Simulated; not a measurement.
# N8Sr4Si4, r2SCAN: a self-consistent calculation at fixed positions

Program: an electronic-structure code (development build), plane waves with its own PAW datasets. The cell is a known structure type with other elements put in, at an estimated volume. It was generated, and needn't be a real material.

## Input

Lengths are in Å, energies in eV and positions fractional. Keys for the starting density, mixing and convergence are left out.

```yaml
crystal:
  lattice:
    - [5.846491, 0.0, 0.0]
    - [0.0, 6.751011, 0.0]
    - [0.0, 0.0, 5.490556]
  atoms:
    - { symbol: "N", position: [0.083, 0.125, 0.376] }
    - { symbol: "N", position: [0.917, 0.875, 0.876] }
    - { symbol: "N", position: [0.417, 0.625, 0.876] }
    - { symbol: "N", position: [0.583, 0.375, 0.376] }
    - { symbol: Sr, position: [0.083, 0.625, 0.0] }
    - { symbol: Sr, position: [0.917, 0.375, 0.5] }
    - { symbol: Sr, position: [0.417, 0.125, 0.5] }
    - { symbol: Sr, position: [0.583, 0.875, 0.0] }
    - { symbol: "N", position: [0.083, 0.625, 0.376] }
    - { symbol: "N", position: [0.917, 0.375, 0.876] }
    - { symbol: "N", position: [0.417, 0.125, 0.876] }
    - { symbol: "N", position: [0.583, 0.875, 0.376] }
    - { symbol: Si, position: [0.083, 0.125, 0.0] }
    - { symbol: Si, position: [0.917, 0.875, 0.5] }
    - { symbol: Si, position: [0.417, 0.625, 0.5] }
    - { symbol: Si, position: [0.583, 0.375, 0.0] }
kpoints:
  mp_grid: { grid: [3, 3, 4], shift: [0.0, 0.0, 0.0] }
magnetization:
  spin_polarized: false
scf:
  occupations: { method: fermi_dirac }
  lower_state_search: "off"
hamiltonian:
  pseudopotentials: { kind: paw }
  xc: r2scan
basis:
  ecutwfc: 500
```

## Result

- Free energy: -19847.4786 eV per cell, -1240.4674 eV per atom (its zero depends on the PAW datasets)
- Energy extrapolated to zero smearing: -19847.4786 eV per cell
- Valence electrons: 96
- k-points at the start of the run: 12
- Spin: not polarised

Electrons near each atom are the smooth valence density's integral over a sphere (radii in Å: N 1.02, Sr 1.40, Si 1.40). The spheres may overlap, only waves up to 11 Å⁻¹ are summed, and the values aren't ionic charges.

| Atom | Electrons |
|---|---|
| N 1 | 4.98 |
| N 2 | 4.98 |
| N 3 | 4.98 |
| N 4 | 4.98 |
| Sr 5 | 9.12 |
| Sr 6 | 9.12 |
| Sr 7 | 9.12 |
| Sr 8 | 9.12 |
| N 9 | 4.98 |
| N 10 | 4.98 |
| N 11 | 4.98 |
| N 12 | 4.98 |
| Si 13 | 3.40 |
| Si 14 | 3.40 |
| Si 15 | 3.40 |
| Si 16 | 3.40 |

Long-wave Fourier components of the smooth valence density, as the integral over the cell of the density times exp(-iG·r), in electrons:

| h k l | d, Å | Re | Im |
|---|---|---|---|
| 1 1 0 | 4.420 | -11.8 | 0.00 |
| 1 -1 0 | 4.420 | -11.8 | 0.00 |
| 0 1 1 | 4.260 | 0.00 | 13.4 |
| 0 1 -1 | 4.260 | 0.00 | 13.4 |
| 1 1 1 | 3.443 | -0.11 | 6.04 |
| 1 1 -1 | 3.443 | 0.11 | 6.04 |
| 1 -1 1 | 3.443 | -0.11 | 6.04 |
| 1 -1 -1 | 3.443 | 0.11 | 6.04 |
| 0 2 0 | 3.376 | 0.02 | 0.00 |
| 1 2 0 | 2.923 | -24.8 | 0.00 |
| 1 -2 0 | 2.923 | 24.8 | 0.00 |
| 2 0 0 | 2.923 | 25.1 | 0.00 |
| 0 0 2 | 2.745 | 20.0 | 26.2 |
| 2 1 0 | 2.683 | 8.96 | 0.00 |

This state isn't known to be the ground state.
